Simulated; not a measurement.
# O6Sr2Cu2WBC4N4, r2SCAN: a self-consistent calculation at fixed positions

Program: an electronic-structure code (development build), plane waves with its own PAW datasets. The cell is a stack of two films. It was generated, and needn't be a real material.

## Input

Lengths are in Å, energies in eV and positions fractional. Keys for the starting density, mixing and convergence are left out.

```yaml
crystal:
  lattice:
    - [5.541163, 0.127325, 0.049013]
    - [-0.127325, -5.684756, 0.065005]
    - [0.090415, -0.119915, 10.1243]
  atoms:
    - { symbol: O, position: [0.617604, 0.003511, 0.324736], spin: 0.0 }
    - { symbol: O, position: [0.110479, 0.49954, 0.283201], spin: 0.0 }
    - { symbol: Sr, position: [0.616196, 0.499173, 0.302557], spin: 0.0 }
    - { symbol: Sr, position: [0.119308, 0.000595, 0.304688], spin: 0.0 }
    - { symbol: O, position: [0.316778, 0.787789, 0.096205], spin: 0.0 }
    - { symbol: O, position: [0.826295, 0.705846, 0.093774], spin: 0.0 }
    - { symbol: O, position: [0.909334, 0.218653, 0.094189], spin: 0.0 }
    - { symbol: O, position: [0.40378, 0.291594, 0.093484], spin: 0.0 }
    - { symbol: Cu, position: [0.619826, 0.0039, 0.094749], spin: 1.0 }
    - { symbol: W, position: [0.117421, 0.49945, 0.091989], spin: 1.0 }
    - { symbol: Cu, position: [0.073544, 0.630695, 0.48401], spin: 1.0 }
    - { symbol: B, position: [0.564652, 0.129985, 0.751868], spin: 0.0 }
    - { symbol: C, position: [0.744449, 0.2929, 0.660099], spin: 0.0 }
    - { symbol: C, position: [0.409009, 0.297894, 0.845079], spin: 0.0 }
    - { symbol: C, position: [0.74261, 0.964493, 0.840957], spin: 0.0 }
    - { symbol: C, position: [0.402377, 0.959794, 0.663886], spin: 0.0 }
    - { symbol: "N", position: [0.859869, 0.416504, 0.593622], spin: 0.0 }
    - { symbol: "N", position: [0.288104, 0.420058, 0.911837], spin: 0.0 }
    - { symbol: "N", position: [0.867053, 0.83637, 0.913611], spin: 0.0 }
    - { symbol: "N", position: [0.290527, 0.839636, 0.596449], spin: 0.0 }
kpoints:
  mp_grid: { grid: [3, 3, 2], shift: [0.5, 0.5, 0.0] }
magnetization:
  spin_polarized: true
scf:
  occupations: { method: gaussian, width: 0.0312 }
hamiltonian:
  pseudopotentials: { kind: paw }
  xc: r2scan
basis:
  ecutwfc: 500
```

## Result

- Free energy: -36880.5408 eV per cell, -1844.0270 eV per atom (its zero depends on the PAW datasets)
- Energy extrapolated to zero smearing: -36880.5408 eV per cell
- Valence electrons: 147
- k-points at the start of the run: 10
- Spin: collinear
- Total spin moment of the cell: about 1.0 μB

Electrons near each atom are the smooth valence density's integral over a sphere (radii in Å: O 0.95, Sr 1.40, Cu 1.40, W 1.40, B 1.15, C 1.06, N 1.02). The spheres may overlap, only waves up to 11 Å⁻¹ are summed, and the values aren't ionic charges. The spin moments are the program's own, from other spheres that don't overlap.

| Atom | Electrons | Spin moment, μB |
|---|---|---|
| O 1 | 5.51 | 0.04 |
| O 2 | 5.72 | 0.00 |
| Sr 3 | 7.98 | 0.00 |
| Sr 4 | 7.97 | 0.00 |
| O 5 | 5.68 | 0.08 |
| O 6 | 5.65 | 0.08 |
| O 7 | 5.69 | 0.08 |
| O 8 | 5.66 | 0.08 |
| Cu 9 | 18.51 | 0.68 |
| W 10 | 12.89 | -0.01 |
| Cu 11 | 18.55 | 0.00 |
| B 12 | 3.74 | 0.00 |
| C 13 | 4.82 | 0.00 |
| C 14 | 4.56 | 0.00 |
| C 15 | 4.37 | 0.00 |
| C 16 | 4.76 | 0.00 |
| N 17 | 5.42 | 0.00 |
| N 18 | 5.29 | 0.00 |
| N 19 | 5.02 | 0.00 |
| N 20 | 5.35 | 0.00 |

Long-wave Fourier components of the smooth valence density, as its integral over the cell times exp(-iG·r), in electrons:

| h k l | d, Å | Re | Im |
|---|---|---|---|
| 0 0 1 | 10.121 | 18.1 | -34.8 |
| 0 1 0 | 5.679 | -2.85 | 8.81 |
| 1 0 0 | 5.536 | 7.22 | -1.44 |
| 0 0 2 | 5.061 | 15.4 | -26.8 |
| 0 1 1 | 5.004 | 19.1 | -11.0 |
| 0 1 -1 | 4.903 | 10.2 | -14.3 |
| 1 0 1 | 4.896 | -18.0 | 5.88 |
| 1 0 -1 | 4.819 | -16.9 | 13.7 |
| 1 -1 0 | 4.058 | -37.5 | 6.51 |
| 1 1 0 | 3.877 | -21.8 | 35.4 |
| 0 1 2 | 3.824 | -13.4 | 9.31 |
| 1 -1 -1 | 3.771 | 7.53 | 17.8 |
| 1 0 2 | 3.770 | 20.4 | -0.99 |
| 1 -1 1 | 3.762 | 24.4 | 29.6 |

This state isn't known to be the ground state.
